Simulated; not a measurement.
# LaSe, HSE06: a self-consistent calculation at fixed positions

Program: an electronic-structure code (development build), plane waves with its own PAW datasets. The cell is a known structure type with other elements put in, at an estimated volume. It was generated, and needn't be a real material.

## Input

Lengths are in Å, energies in eV and positions fractional. Keys for the starting density, mixing and convergence are left out.

```yaml
crystal:
  lattice:
    - [0.0, 2.967273, 2.967273]
    - [2.967273, 0.0, 2.967273]
    - [2.967273, 2.967273, 0.0]
  atoms:
    - { symbol: La, position: [0.5, 0.5, 0.5] }
    - { symbol: Se, position: [0.0, 0.0, 0.0] }
kpoints:
  mp_grid: { grid: [3, 3, 3], shift: [0, 0, 0] }
magnetization:
  spin_polarized: false
scf:
  occupations: { method: fermi_dirac }
hamiltonian:
  pseudopotentials: { kind: paw }
  xc: hse06
basis:
  ecutwfc: 420
```

## Result

The hybrid ran on the mesh above. Its free energy and density were then corrected to a 5×5×5 mesh, by adding the change that a PBE run showed between the two meshes.

- Free energy: -11729.3375 eV per cell, -5864.6688 eV per atom (its zero depends on the PAW datasets)
- Valence electrons: 27
- k-points at the start of the run: 4
- Spin: not polarised

Electrons near each atom are the smooth valence density's integral over a sphere (radii in Å: La 1.40, Se 1.40). The spheres may overlap, only waves up to 11 Å⁻¹ are summed, and the values aren't ionic charges.

| Atom | Electrons |
|---|---|
| La 1 | 8.21 |
| Se 2 | 15.31 |

Long-wave Fourier components of the smooth valence density, as its integral over the cell times exp(-iG·r), in electrons:

| h k l | d, Å | Re | Im |
|---|---|---|---|
| 0 0 1 | 3.426 | 6.96 | 0.00 |
| 0 1 0 | 3.426 | 6.96 | 0.00 |
| 1 0 0 | 3.426 | 6.96 | 0.00 |
| 1 1 1 | 3.426 | 6.96 | 0.00 |
| 0 1 1 | 2.967 | 14.7 | 0.00 |
| 1 0 1 | 2.967 | 14.7 | 0.00 |
| 1 1 0 | 2.967 | 14.7 | 0.00 |
| 0 1 -1 | 2.098 | 9.80 | 0.00 |
| 1 0 -1 | 2.098 | 9.80 | 0.00 |
| 1 1 2 | 2.098 | 9.80 | 0.00 |
| 1 2 1 | 2.098 | 9.80 | 0.00 |
| 1 -1 0 | 2.098 | 9.80 | 0.00 |
| 2 1 1 | 2.098 | 9.80 | 0.00 |
| 1 1 -1 | 1.789 | 6.03 | 0.00 |

This state isn't known to be the ground state.
